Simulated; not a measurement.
# BaCaHSn, PBE: a self-consistent calculation at fixed positions

Program: an electronic-structure code (development build), plane waves with its own PAW datasets. The cell is a known structure type with other elements put in, then strained and with its atoms displaced. It was generated, and needn't be a real material.

## Input

Lengths are in Å, energies in eV and positions fractional. Keys for the starting density, mixing and convergence are left out.

```yaml
crystal:
  lattice:
    - [4.587662, 0.039079, -0.024547]
    - [-2.259987, 4.134652, -0.024912]
    - [-0.028526, -0.049899, 5.599541]
  atoms:
    - { symbol: Ba, position: [0.004399, 0.962042, 0.002046] }
    - { symbol: Ca, position: [0.69635, 0.346005, 0.552238] }
    - { symbol: H, position: [0.604985, 0.280075, 0.869676] }
    - { symbol: Sn, position: [0.303534, 0.647934, 0.440851] }
kpoints:
  mp_grid: { grid: [5, 4, 3], shift: [0.0, 0.5, 0.5] }
magnetization:
  spin_polarized: false
scf:
  occupations: { method: fermi_dirac }
  lower_state_search: "off"
hamiltonian:
  pseudopotentials: { kind: paw }
  xc: pbe
basis:
  ecutwfc: 420
```

## Result

- Free energy: -13806.7456 eV per cell, -3451.6864 eV per atom (its zero depends on the PAW datasets)
- Energy extrapolated to zero smearing: -13806.6953 eV per cell
- Valence electrons: 35
- k-points at the start of the run: 30
- Spin: not polarised

Electrons near each atom are the smooth valence density's integral over a sphere (radii in Å: Ba 1.40, Ca 1.40, H 0.66, Sn 1.40). The spheres may overlap, only waves up to 11 Å⁻¹ are summed, and the values aren't ionic charges.

| Atom | Electrons |
|---|---|
| Ba 1 | 7.36 |
| Ca 2 | 8.81 |
| H 3 | 0.69 |
| Sn 4 | 12.45 |

Long-wave Fourier components of the smooth valence density, as its integral over the cell times exp(-iG·r), in electrons:

| h k l | d, Å | Re | Im |
|---|---|---|---|
| 0 0 1 | 5.599 | -11.1 | -1.04 |
| 0 1 0 | 4.153 | -5.13 | 2.87 |
| 1 0 0 | 4.044 | -1.12 | -2.72 |
| 1 -1 0 | 3.988 | -5.13 | 0.66 |
| 0 1 -1 | 3.364 | 7.29 | -2.18 |
| 0 1 1 | 3.308 | 16.8 | -0.89 |
| 1 0 -1 | 3.306 | 13.4 | 2.86 |
| 1 0 1 | 3.251 | 2.78 | 2.39 |
| 1 -1 -1 | 3.249 | 6.64 | -3.99 |
| 1 -1 1 | 3.247 | 16.1 | -3.43 |
| 0 0 2 | 2.799 | 12.8 | 2.63 |
| 1 1 0 | 2.388 | 13.0 | 1.65 |
| 1 -2 0 | 2.353 | 13.1 | -1.55 |
| 0 1 -2 | 2.341 | 2.06 | 2.39 |

This state isn't known to be the ground state.
